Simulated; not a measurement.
# Ba2MnTeO6, a composed functional: a self-consistent calculation at fixed positions

Program: an electronic-structure code (development build), plane waves with its own PAW datasets. The cell is strained, with displaced atoms. It was generated, and needn't be a real material. It carries a charge of -1 e.

## Input

Lengths are in Å, energies in eV and positions fractional. Keys for the starting density, mixing and convergence are left out.

```yaml
crystal:
  lattice:
    - [-0.06243, 4.230806, 4.075403]
    - [4.114042, -0.011938, 4.024912]
    - [4.144179, 4.210452, -0.042076]
  atoms:
    - { symbol: Ba, position: [0.235045, 0.222121, 0.267047] }
    - { symbol: Ba, position: [0.736735, 0.747817, 0.773767] }
    - { symbol: Mn, position: [0.968885, 0.010238, 0.004885] }
    - { symbol: Te, position: [0.492734, 0.492765, 0.506918] }
    - { symbol: O, position: [0.677686, 0.320294, 0.241637] }
    - { symbol: O, position: [0.243803, 0.766633, 0.285914] }
    - { symbol: O, position: [0.237469, 0.749975, 0.777166] }
    - { symbol: O, position: [0.7108, 0.272081, 0.74178] }
    - { symbol: O, position: [0.26925, 0.304574, 0.722408] }
    - { symbol: O, position: [0.716982, 0.753908, 0.279296] }
kpoints:
  mp_grid: { grid: [4, 4, 4], shift: [0.0, 0.5, 0.5] }
magnetization:
  spin_polarized: false
scf:
  occupations: { method: gaussian, width: 0.0195 }
  lower_state_search: "off"
hamiltonian:
  pseudopotentials: { kind: paw }
  xc:
    exchange: { pbe: { weight: 1.0, kappa: 1.037, mu: 0.2296 } }
    correlation: lda
total_charge: -1
basis:
  ecutwfc: 420
```

## Result

- Free energy: -26489.0580 eV per cell, -2648.9058 eV per atom (its zero depends on the PAW datasets)
- Energy extrapolated to zero smearing: -26489.0566 eV per cell
- Valence electrons: 88
- k-points at the start of the run: 32
- Spin: not polarised

Electrons near each atom are the smooth valence density's integral over a sphere (radii in Å: Ba 1.40, Mn 1.40, Te 1.40, O 0.95). The spheres may overlap, only waves up to 11 Å⁻¹ are summed, and the values aren't ionic charges.

| Atom | Electrons |
|---|---|
| Ba 1 | 7.47 |
| Ba 2 | 7.46 |
| Mn 3 | 14.43 |
| Te 4 | 15.85 |
| O 5 | 5.86 |
| O 6 | 5.77 |
| O 7 | 5.71 |
| O 8 | 5.81 |
| O 9 | 6.00 |
| O 10 | 5.78 |

Long-wave Fourier components of the smooth valence density, as the integral over the cell of the density times exp(-iG·r), in electrons:

| h k l | d, Å | Re | Im |
|---|---|---|---|
| 1 0 0 | 4.845 | -4.63 | 1.07 |
| 0 0 1 | 4.814 | -1.51 | 0.16 |
| 0 1 0 | 4.765 | -2.77 | -0.27 |
| 1 1 1 | 4.748 | -4.04 | 1.08 |
| 1 0 1 | 4.226 | 22.8 | 4.41 |
| 0 1 1 | 4.159 | 23.3 | -2.06 |
| 1 1 0 | 4.070 | 23.9 | 2.74 |
| 1 -1 0 | 2.976 | 18.8 | -1.58 |
| 1 1 2 | 2.953 | 17.7 | 0.83 |
| 1 0 -1 | 2.942 | 17.3 | 3.31 |
| 2 1 1 | 2.935 | 16.7 | 7.21 |
| 0 1 -1 | 2.929 | 16.8 | 2.33 |
| 1 2 1 | 2.877 | 17.2 | 5.28 |
| 2 0 1 | 2.548 | -1.20 | 1.66 |

This state isn't known to be the ground state. Spin polarisation was switched off, and a magnetic state may lie much lower.
